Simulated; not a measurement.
# Cs2I2Ni2Cl2, a composed functional: a self-consistent calculation at fixed positions

Program: an electronic-structure code (development build), plane waves with its own PAW datasets. The cell is a known structure type with other elements put in, at an estimated volume. It was generated, and needn't be a real material.

## Input

Lengths are in Å, energies in eV and positions fractional. Keys for the starting density, mixing and convergence are left out.

```yaml
crystal:
  lattice:
    - [4.782903, 0.0, 0.0]
    - [2.391451, -7.752466, 0.0]
    - [0.0, 0.0, -7.562054]
  atoms:
    - { symbol: Cs, position: [0.39647, 0.20706, 0.25] }
    - { symbol: Cs, position: [0.60353, 0.79294, 0.75] }
    - { symbol: I, position: [0.29755, 0.4049, 0.75] }
    - { symbol: I, position: [0.70245, 0.5951, 0.25] }
    - { symbol: Ni, position: [0.88317, 0.23366, 0.75] }
    - { symbol: Ni, position: [0.11683, 0.76634, 0.25] }
    - { symbol: Cl, position: [0.0, 0.0, 0.5] }
    - { symbol: Cl, position: [0.0, 0.0, 0.0] }
kpoints:
  mp_grid: { grid: [4, 3, 3], shift: [0.5, 0.0, 0.5] }
magnetization:
  spin_polarized: false
scf:
  occupations: { method: gaussian, width: 0.0795 }
  lower_state_search: "off"
hamiltonian:
  pseudopotentials: { kind: paw }
  xc: { exchange: b88, correlation: pbe }
basis:
  ecutwfc: 420
```

## Result

- Free energy: -40325.6937 eV per cell, -5040.7117 eV per atom (its zero depends on the PAW datasets)
- Energy extrapolated to zero smearing: -40325.6627 eV per cell
- Valence electrons: 102
- k-points at the start of the run: 12
- Spin: not polarised

Electrons near each atom are the smooth valence density's integral over a sphere (radii in Å: Cs 1.40, I 1.40, Ni 1.38, Cl 1.28). The spheres may overlap, only waves up to 11 Å⁻¹ are summed, and the values aren't ionic charges.

| Atom | Electrons |
|---|---|
| Cs 1 | 6.70 |
| Cs 2 | 6.70 |
| I 3 | 15.10 |
| I 4 | 15.10 |
| Ni 5 | 17.09 |
| Ni 6 | 17.09 |
| Cl 7 | 6.19 |
| Cl 8 | 6.19 |

Long-wave Fourier components of the smooth valence density, as its integral over the cell times exp(-iG·r), in electrons:

| h k l | d, Å | Re | Im |
|---|---|---|---|
| 0 1 0 | 7.753 | -5.53 | 0.00 |
| 0 1 1 | 5.413 | 36.6 | 0.00 |
| 0 1 -1 | 5.413 | -36.6 | 0.00 |
| 1 0 0 | 4.570 | 17.5 | 0.00 |
| 1 1 0 | 4.570 | 17.5 | 0.00 |
| 1 1 1 | 3.912 | 2.23 | 0.00 |
| 1 1 -1 | 3.912 | -2.23 | 0.00 |
| 1 0 1 | 3.912 | -2.23 | 0.00 |
| 1 0 -1 | 3.912 | 2.23 | 0.00 |
| 0 2 0 | 3.876 | -18.8 | 0.00 |
| 0 0 2 | 3.781 | -53.2 | 0.00 |
| 1 2 0 | 3.510 | 12.2 | 0.00 |
| 1 -1 0 | 3.510 | 12.2 | 0.00 |
| 0 2 1 | 3.450 | -19.2 | 0.00 |

This state isn't known to be the ground state.
